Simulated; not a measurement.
# OSb, a composed functional: a self-consistent calculation at fixed positions

Program: an electronic-structure code (development build), plane waves with its own PAW datasets. The system is an isolated atom, molecule or cluster in a periodic box.

## Input

Lengths are in Å, energies in eV and positions fractional. Keys for the starting density, mixing and convergence are left out.

```yaml
crystal:
  lattice:
    - [12.211399, 0.0, 0.0]
    - [0.0, 10.808201, 0.0]
    - [0.0, 0.0, 11.018913]
  atoms:
    - { symbol: O, position: [0.007853, 0.023399, 0.501452] }
    - { symbol: Sb, position: [0.933548, 0.191207, 0.430842] }
kpoints:
  mp_grid: { grid: [1, 1, 1], shift: [0.0, 0.0, 0.0] }
magnetization:
  spin_polarized: false
scf:
  occupations: { method: fermi_dirac }
  lower_state_search: "off"
hamiltonian:
  pseudopotentials: { kind: paw }
  xc: { exchange: { slater: 0.49, pbe: 0.51 }, correlation: pbe }
basis:
  ecutwfc: 420
```

## Result

- Free energy: -6935.2417 eV per cell, -3467.6208 eV per atom (its zero depends on the PAW datasets)
- Energy extrapolated to zero smearing: -6935.1292 eV per cell
- Valence electrons: 21
- k-points at the start of the run: 1
- Spin: not polarised

Electrons near each atom are the smooth valence density's integral over a sphere (radii in Å: O 0.95, Sb 1.40). The spheres may overlap, only waves up to 11 Å⁻¹ are summed, and the values aren't ionic charges.

| Atom | Electrons |
|---|---|
| O 1 | 5.28 |
| Sb 2 | 12.81 |

Long-wave Fourier components of the smooth valence density, as its integral over the cell times exp(-iG·r), in electrons:

| h k l | d, Å | Re | Im |
|---|---|---|---|
| 1 0 0 | 12.211 | 19.1 | 5.39 |
| 0 0 1 | 11.019 | -18.8 | -5.81 |
| 0 1 0 | 10.808 | 11.2 | -13.9 |
| 1 0 1 | 8.181 | -14.9 | -9.75 |
| 1 0 -1 | 8.181 | -19.5 | 0.47 |
| 1 1 0 | 8.093 | 15.4 | -10.6 |
| 1 -1 0 | 8.093 | 5.38 | 14.0 |
| 0 1 1 | 7.716 | -15.5 | 10.2 |
| 0 1 -1 | 7.716 | -5.09 | 14.1 |
| 1 1 1 | 6.523 | -17.8 | 5.58 |
| 1 1 -1 | 6.523 | -10.2 | 13.1 |
| 1 -1 1 | 6.523 | 0.11 | -11.9 |
| 1 -1 -1 | 6.523 | -10.7 | -12.5 |
| 2 0 0 | 6.106 | 14.2 | 8.78 |

This state isn't known to be the ground state.
